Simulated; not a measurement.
# TiBr3Cs, PBE +U: a self-consistent calculation at fixed positions

Program: an electronic-structure code (development build), plane waves with its own PAW datasets. The cell is a known structure type with other elements put in, at an estimated volume. It was generated, and needn't be a real material.

## Input

Lengths are in Å, energies in eV and positions fractional. Keys for the starting density, mixing and convergence are left out.

```yaml
crystal:
  lattice:
    - [5.56026695, 0.0, 0.0]
    - [0.0, 5.56026695, 0.0]
    - [0.0, 0.0, 5.56026695]
  atoms:
    - { symbol: Ti, position: [0.0, 0.0, 0.0], spin: 1.0 }
    - { symbol: Br, position: [0.5, 0.0, 0.0] }
    - { symbol: Br, position: [0.0, 0.5, 0.0] }
    - { symbol: Br, position: [0.0, 0.0, 0.5] }
    - { symbol: Cs, position: [0.5, 0.5, 0.5] }
kpoints:
  mp_grid: { grid: [3, 3, 3], shift: [0.0, 0.0, 0.0] }
magnetization:
  spin_polarized: true
scf:
  occupations: { method: fermi_dirac, width: 0.0444 }
hamiltonian:
  pseudopotentials: { kind: paw }
  xc: pbe
  hubbard:
    sites: [{ species: Ti, l: d, u_eff: 5.12 }]
    projectors: all-electron-ortho-atomic
basis:
  ecutwfc: 420
```

## Result

- Free energy: -16524.9923 eV per cell, -3304.9985 eV per atom (its zero depends on the PAW datasets)
- Energy extrapolated to zero smearing: -16524.9923 eV per cell
- Valence electrons: 42
- k-points at the start of the run: 14 (the crystal's symmetry wasn't imposed)
- Spin: collinear
- Total spin moment of the cell: about 2.0 μB

Electrons near each atom are the smooth valence density's integral over a sphere (radii in Å: Ti 1.40, Br 1.40, Cs 1.40). The spheres may overlap, only waves up to 11 Å⁻¹ are summed, and the values aren't ionic charges. The spin moments are the program's own, from other spheres that don't overlap.

| Atom | Electrons | Spin moment, μB |
|---|---|---|
| Ti 1 | 10.46 | 1.69 |
| Br 2 | 6.14 | 0.00 |
| Br 3 | 6.14 | 0.00 |
| Br 4 | 6.14 | 0.00 |
| Cs 5 | 6.67 | 0.00 |

Eigenvalues of the Hubbard occupation matrices (spin up; spin down):

- Ti 1 3d: 0.03 0.10 0.10 0.99 0.99; 0.03 0.03 0.03 0.09 0.09

Long-wave Fourier components of the smooth valence density, as the integral over the cell of the density times exp(-iG·r), in electrons:

| h k l | d, Å | Re | Im |
|---|---|---|---|
| 0 0 1 | 5.560 | 9.14 | 0.00 |
| 0 1 0 | 5.560 | 9.14 | 0.00 |
| 1 0 0 | 5.560 | 9.14 | 0.00 |
| 0 1 1 | 3.932 | 8.80 | 0.00 |
| 0 1 -1 | 3.932 | 8.86 | 0.00 |
| 1 0 1 | 3.932 | 8.80 | 0.00 |
| 1 0 -1 | 3.932 | 8.86 | 0.00 |
| 1 1 0 | 3.932 | 8.86 | 0.00 |
| 1 -1 0 | 3.932 | 8.80 | 0.00 |
| 1 1 1 | 3.210 | -5.55 | 0.00 |
| 1 1 -1 | 3.210 | -5.51 | 0.00 |
| 1 -1 1 | 3.210 | -5.55 | 0.00 |
| 1 -1 -1 | 3.210 | -5.55 | 0.00 |
| 0 0 2 | 2.780 | 16.8 | 0.00 |

This state isn't known to be the ground state.
